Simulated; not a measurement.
# S2O7Mn2, r2SCAN: a self-consistent calculation at fixed positions

Program: an electronic-structure code (development build), plane waves with its own PAW datasets. The cell is a crystal's, with a point defect. It was generated, and needn't be a real material.

## Input

Lengths are in Å, energies in eV and positions fractional. Keys for the starting density, mixing and convergence are left out.

```yaml
crystal:
  lattice:
    - [2.566352, 3.836039, 0.073107]
    - [2.666479, -3.901583, -0.090967]
    - [0.02322, -0.139644, -6.990441]
  atoms:
    - { symbol: S, position: [0.327934, 0.632919, 0.748529] }
    - { symbol: S, position: [0.673562, 0.34544, 0.29559] }
    - { symbol: O, position: [0.225341, 0.749999, 0.953151] }
    - { symbol: O, position: [0.730715, 0.246145, 0.472591] }
    - { symbol: O, position: [0.742919, 0.25186, 0.053295] }
    - { symbol: O, position: [0.243465, 0.775382, 0.536665] }
    - { symbol: Mn, position: [0.937525, 0.031732, 0.985009] }
    - { symbol: Mn, position: [0.982721, 0.018186, 0.485458] }
    - { symbol: O, position: [0.764328, 0.80749, 0.753137] }
    - { symbol: O, position: [0.269676, 0.18313, 0.231321] }
    - { symbol: O, position: [0.754407, 0.722364, 0.246933] }
kpoints:
  mp_grid: { grid: [4, 4, 3], shift: [0.5, 0.0, 0.0] }
magnetization:
  spin_polarized: false
scf:
  occupations: { method: fermi_dirac }
  lower_state_search: "off"
hamiltonian:
  pseudopotentials: { kind: paw }
  xc: r2scan
basis:
  ecutwfc: 500
```

## Result

- Free energy: -13585.4203 eV per cell, -1235.0382 eV per atom (its zero depends on the PAW datasets)
- Energy extrapolated to zero smearing: -13585.2649 eV per cell
- Valence electrons: 84
- k-points at the start of the run: 24
- Spin: not polarised

Electrons near each atom are the smooth valence density's integral over a sphere (radii in Å: S 1.32, O 0.95, Mn 1.40). The spheres may overlap, only waves up to 11 Å⁻¹ are summed, and the values aren't ionic charges.

| Atom | Electrons |
|---|---|
| S 1 | 6.03 |
| S 2 | 7.85 |
| O 3 | 5.62 |
| O 4 | 6.15 |
| O 5 | 5.69 |
| O 6 | 5.69 |
| Mn 7 | 14.96 |
| Mn 8 | 14.67 |
| O 9 | 5.63 |
| O 10 | 5.63 |
| O 11 | 5.66 |

Long-wave Fourier components of the smooth valence density, as its integral over the cell times exp(-iG·r), in electrons:

| h k l | d, Å | Re | Im |
|---|---|---|---|
| 0 0 1 | 6.986 | -0.79 | -5.33 |
| 0 1 0 | 4.384 | 23.5 | 1.28 |
| 1 0 0 | 4.283 | 20.0 | 11.0 |
| 1 -1 0 | 3.865 | 12.5 | 4.59 |
| 0 1 1 | 3.762 | -14.4 | -0.22 |
| 1 0 -1 | 3.681 | -4.70 | 0.79 |
| 0 1 -1 | 3.667 | 13.3 | -0.79 |
| 1 0 1 | 3.623 | 5.25 | 3.16 |
| 0 0 2 | 3.493 | 18.9 | 3.68 |
| 1 -1 -1 | 3.443 | 9.30 | 8.49 |
| 1 -1 1 | 3.325 | -9.86 | 0.52 |
| 0 1 2 | 2.770 | 18.6 | -4.89 |
| 1 0 -2 | 2.731 | 21.3 | -2.54 |
| 0 1 -2 | 2.695 | 20.3 | -9.77 |

This state isn't known to be the ground state.
